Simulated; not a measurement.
# H4PtSe2, r2SCAN: a self-consistent calculation at fixed positions

Program: an electronic-structure code (development build), plane waves with its own PAW datasets. The cell is a known structure type with other elements put in, then strained and with its atoms displaced. It was generated, and needn't be a real material.

## Input

Lengths are in Å, energies in eV and positions fractional. Keys for the starting density, mixing and convergence are left out.

```yaml
crystal:
  lattice:
    - [-2.703224, 2.650527, 3.467512]
    - [2.680171, -2.702793, 3.490153]
    - [2.704589, 2.704158, -3.508019]
  atoms:
    - { symbol: H, position: [0.208619, 0.203187, 0.420049] }
    - { symbol: H, position: [0.210688, 0.78745, 0.993964] }
    - { symbol: H, position: [0.799391, 0.78332, 0.567827] }
    - { symbol: H, position: [0.770036, 0.195677, 0.983654] }
    - { symbol: Pt, position: [0.999053, 0.011437, 0.00414] }
    - { symbol: Se, position: [0.747308, 0.254857, 0.4931] }
    - { symbol: Se, position: [0.248539, 0.742772, 0.48631] }
kpoints:
  mp_grid: { grid: [4, 4, 5], shift: [0.0, 0.0, 0.5] }
magnetization:
  spin_polarized: false
scf:
  occupations: { method: fermi_dirac }
  lower_state_search: "off"
hamiltonian:
  pseudopotentials: { kind: paw }
  xc: r2scan
basis:
  ecutwfc: 500
```

## Result

- Free energy: -23550.7478 eV per cell, -3364.3925 eV per atom (its zero depends on the PAW datasets)
- Energy extrapolated to zero smearing: -23550.6593 eV per cell
- Valence electrons: 54
- k-points at the start of the run: 42
- Spin: not polarised

Electrons near each atom are the smooth valence density's integral over a sphere (radii in Å: H 0.66, Pt 1.40, Se 1.40). The spheres may overlap, only waves up to 11 Å⁻¹ are summed, and the values aren't ionic charges.

| Atom | Electrons |
|---|---|
| H 1 | 0.66 |
| H 2 | 0.61 |
| H 3 | 0.60 |
| H 4 | 0.67 |
| Pt 5 | 17.30 |
| Se 6 | 14.56 |
| Se 7 | 14.56 |

Long-wave Fourier components of the smooth valence density, as its integral over the cell times exp(-iG·r), in electrons:

| h k l | d, Å | Re | Im |
|---|---|---|---|
| 0 1 -1 | 4.274 | 15.0 | -0.66 |
| 1 0 -1 | 4.272 | 15.1 | 0.38 |
| 0 1 0 | 4.245 | 13.6 | -0.95 |
| 1 0 0 | 4.213 | 14.4 | 0.09 |
| 0 0 1 | 3.798 | -11.4 | -1.89 |
| 1 -1 0 | 3.796 | -11.5 | 0.78 |
| 1 1 -1 | 3.478 | -8.64 | 0.59 |
| 1 -1 -1 | 2.692 | 27.6 | 0.02 |
| 1 -1 1 | 2.677 | 27.5 | 1.85 |
| 1 1 -2 | 2.585 | 28.6 | -2.19 |
| 0 2 -1 | 2.572 | 28.6 | -2.04 |
| 2 0 -1 | 2.557 | 28.5 | -0.52 |
| 1 1 0 | 2.546 | 28.5 | -0.11 |
| 1 0 -2 | 2.283 | 6.64 | 0.63 |

This state isn't known to be the ground state.
